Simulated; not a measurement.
# Ru2AlNb, r2SCAN: a self-consistent calculation at fixed positions

Program: an electronic-structure code (development build), plane waves with its own PAW datasets. The cell matches entry 1523383 of the Crystallography Open Database, at 1.033 times its volume per atom.

## Input

Lengths are in Å, energies in eV and positions fractional. Keys for the starting density, mixing and convergence are left out.

```yaml
crystal:
  lattice:
    - [0.0, 3.100719, 3.100719]
    - [3.100719, 0.0, 3.100719]
    - [3.100719, 3.100719, 0.0]
  atoms:
    - { symbol: Ru, position: [0.25, 0.25, 0.25] }
    - { symbol: Ru, position: [0.75, 0.75, 0.75] }
    - { symbol: Al, position: [0.0, 0.0, 0.0] }
    - { symbol: Nb, position: [0.5, 0.5, 0.5] }
kpoints:
  mp_grid: { grid: [5, 5, 5], shift: [0.0, 0.0, 0.0] }
magnetization:
  spin_polarized: false
scf:
  occupations: { method: fermi_dirac, width: 0.0172 }
  lower_state_search: "off"
hamiltonian:
  pseudopotentials: { kind: paw }
  xc: r2scan
basis:
  ecutwfc: 500
```

## Result

- Free energy: -16888.4213 eV per cell, -4222.1053 eV per atom (its zero depends on the PAW datasets)
- Energy extrapolated to zero smearing: -16888.4211 eV per cell
- Valence electrons: 48
- k-points at the start of the run: 10
- Spin: not polarised

Electrons near each atom are the smooth valence density's integral over a sphere (radii in Å: Ru 1.40, Al 1.40, Nb 1.40). The spheres may overlap, only waves up to 11 Å⁻¹ are summed, and the values aren't ionic charges.

| Atom | Electrons |
|---|---|
| Ru 1 | 15.35 |
| Ru 2 | 15.35 |
| Al 3 | 2.45 |
| Nb 4 | 11.48 |

Long-wave Fourier components of the smooth valence density, as its integral over the cell times exp(-iG·r), in electrons:

| h k l | d, Å | Re | Im |
|---|---|---|---|
| 0 0 1 | 3.580 | -7.07 | 0.00 |
| 0 1 0 | 3.580 | -7.07 | 0.00 |
| 1 0 0 | 3.580 | -7.07 | 0.00 |
| 1 1 1 | 3.580 | -7.07 | 0.00 |
| 0 1 1 | 3.101 | -12.4 | 0.00 |
| 1 0 1 | 3.101 | -12.4 | 0.00 |
| 1 1 0 | 3.101 | -12.4 | 0.00 |
| 0 1 -1 | 2.192 | 17.5 | 0.00 |
| 1 0 -1 | 2.192 | 17.5 | 0.00 |
| 1 1 2 | 2.192 | 17.5 | 0.00 |
| 1 2 1 | 2.192 | 17.5 | 0.00 |
| 1 -1 0 | 2.192 | 17.5 | 0.00 |
| 2 1 1 | 2.192 | 17.5 | 0.00 |
| 0 1 2 | 1.870 | -3.35 | 0.00 |

This state isn't known to be the ground state.
